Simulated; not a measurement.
# Rh4In2S4, r2SCAN: a self-consistent calculation at fixed positions

Program: an electronic-structure code (development build), plane waves with its own PAW datasets. The cell is a known structure type with other elements put in, then strained and with its atoms displaced. It was generated, and needn't be a real material.

## Input

Lengths are in Å, energies in eV and positions fractional. Keys for the starting density, mixing and convergence are left out.

```yaml
crystal:
  lattice:
    - [4.637325, 2.640852, -0.00153]
    - [4.67517, -2.705725, -0.05748]
    - [1.762182, -0.087467, -7.197428]
  atoms:
    - { symbol: Rh, position: [0.259231, 0.985357, 0.990336] }
    - { symbol: Rh, position: [0.997395, 0.732792, 0.500577] }
    - { symbol: Rh, position: [0.729501, 0.008968, 0.998818] }
    - { symbol: Rh, position: [0.993567, 0.293165, 0.491626] }
    - { symbol: In, position: [0.148023, 0.857715, 0.740816] }
    - { symbol: In, position: [0.870261, 0.130655, 0.240571] }
    - { symbol: S, position: [0.481789, 0.211059, 0.650634] }
    - { symbol: S, position: [0.793231, 0.510541, 0.853335] }
    - { symbol: S, position: [0.514725, 0.785934, 0.348201] }
    - { symbol: S, position: [0.202646, 0.488586, 0.162993] }
kpoints:
  mp_grid: { grid: [4, 4, 3], shift: [0.0, 0.5, 0.5] }
magnetization:
  spin_polarized: false
scf:
  occupations: { method: fermi_dirac }
  lower_state_search: "off"
hamiltonian:
  pseudopotentials: { kind: paw }
  xc: r2scan
basis:
  ecutwfc: 500
```

## Result

- Free energy: -40503.8334 eV per cell, -4050.3833 eV per atom (its zero depends on the PAW datasets)
- Energy extrapolated to zero smearing: -40503.6818 eV per cell
- Valence electrons: 118
- k-points at the start of the run: 24
- Spin: not polarised

Electrons near each atom are the smooth valence density's integral over a sphere (radii in Å: Rh 1.40, In 1.40, S 1.32). The spheres may overlap, only waves up to 11 Å⁻¹ are summed, and the values aren't ionic charges.

| Atom | Electrons |
|---|---|
| Rh 1 | 16.35 |
| Rh 2 | 16.35 |
| Rh 3 | 16.26 |
| Rh 4 | 16.27 |
| In 5 | 11.82 |
| In 6 | 11.85 |
| S 7 | 5.06 |
| S 8 | 5.07 |
| S 9 | 5.07 |
| S 10 | 5.08 |

Long-wave Fourier components of the smooth valence density, as its integral over the cell times exp(-iG·r), in electrons:

| h k l | d, Å | Re | Im |
|---|---|---|---|
| 0 0 1 | 7.185 | -0.17 | -0.03 |
| 0 1 0 | 4.617 | 29.0 | 1.39 |
| 1 0 0 | 4.583 | 31.8 | -0.11 |
| 1 1 0 | 4.516 | 8.89 | -0.28 |
| 1 1 1 | 4.328 | 4.58 | -0.37 |
| 0 1 1 | 4.164 | 16.5 | 0.06 |
| 1 0 1 | 4.064 | -13.2 | -1.22 |
| 1 0 -1 | 3.691 | -31.1 | 1.89 |
| 0 1 -1 | 3.655 | 33.4 | -1.47 |
| 0 0 2 | 3.592 | 26.9 | 1.08 |
| 1 1 -1 | 3.462 | 3.47 | -0.70 |
| 1 1 2 | 3.220 | -6.25 | -1.73 |
| 0 1 2 | 3.054 | 5.08 | 0.19 |
| 1 0 2 | 2.985 | 6.97 | 1.46 |

This state isn't known to be the ground state.
